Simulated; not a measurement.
# Br2O6Mn2, B3LYP: a self-consistent calculation at fixed positions

Program: an electronic-structure code (development build), plane waves with its own PAW datasets. The cell is a known structure type with other elements put in, then strained and with its atoms displaced. It was generated, and needn't be a real material.

## Input

Lengths are in Å, energies in eV and positions fractional. Keys for the starting density, mixing and convergence are left out.

```yaml
crystal:
  lattice:
    - [5.568264, 0.073798, -0.011993]
    - [-2.72022, 4.752881, -0.033526]
    - [-0.010123, -0.03852, 4.542369]
  atoms:
    - { symbol: Br, position: [0.291582, 0.652614, 0.741322] }
    - { symbol: Br, position: [0.676915, 0.358705, 0.27562] }
    - { symbol: O, position: [0.175102, 0.298042, 0.260099] }
    - { symbol: O, position: [0.854591, 0.168912, 0.697727] }
    - { symbol: O, position: [0.705513, 0.872585, 0.235937] }
    - { symbol: O, position: [0.861916, 0.661678, 0.751577] }
    - { symbol: O, position: [0.174334, 0.840652, 0.23151] }
    - { symbol: O, position: [0.305258, 0.139294, 0.763922] }
    - { symbol: Mn, position: [0.974237, 0.021264, 0.995228] }
    - { symbol: Mn, position: [0.009823, 0.975246, 0.517434] }
kpoints:
  mp_grid: { grid: [2, 2, 3], shift: [0, 0, 0] }
magnetization:
  spin_polarized: false
scf:
  occupations: { method: fermi_dirac }
hamiltonian:
  pseudopotentials: { kind: paw }
  xc: b3lyp
basis:
  ecutwfc: 420
```

## Result

The hybrid ran on the mesh above. Its free energy and density were then corrected to a 4×4×4 mesh, by adding the change that a BLYP run showed between the two meshes.

- Free energy: -16794.6195 eV per cell, -1679.4619 eV per atom (its zero depends on the PAW datasets)
- Valence electrons: 80
- k-points at the start of the run: 8
- Spin: not polarised

Electrons near each atom are the smooth valence density's integral over a sphere (radii in Å: Br 1.40, O 0.95, Mn 1.40). The spheres may overlap, only waves up to 11 Å⁻¹ are summed, and the values aren't ionic charges.

| Atom | Electrons |
|---|---|
| Br 1 | 5.73 |
| Br 2 | 5.71 |
| O 3 | 5.56 |
| O 4 | 5.59 |
| O 5 | 5.61 |
| O 6 | 5.49 |
| O 7 | 5.47 |
| O 8 | 5.56 |
| Mn 9 | 16.41 |
| Mn 10 | 16.41 |

Long-wave Fourier components of the smooth valence density, as its integral over the cell times exp(-iG·r), in electrons:

| h k l | d, Å | Re | Im |
|---|---|---|---|
| 1 0 0 | 4.869 | 29.8 | -0.26 |
| 0 1 0 | 4.788 | 27.2 | -0.56 |
| 1 -1 0 | 4.758 | 25.1 | -0.78 |
| 0 0 1 | 4.542 | -1.35 | 1.50 |
| 1 0 -1 | 3.341 | -0.39 | -2.51 |
| 0 1 -1 | 3.323 | -0.44 | -0.84 |
| 1 0 1 | 3.301 | -1.33 | 4.01 |
| 1 -1 1 | 3.293 | 3.23 | 3.16 |
| 1 -1 -1 | 3.277 | -1.90 | 4.22 |
| 0 1 1 | 3.268 | 1.76 | -0.74 |
| 1 1 0 | 2.801 | 16.7 | 0.92 |
| 2 -1 0 | 2.783 | 14.3 | 1.30 |
| 1 -2 0 | 2.738 | 14.6 | 4.79 |
| 2 0 0 | 2.435 | 2.78 | 2.88 |

This state isn't known to be the ground state.
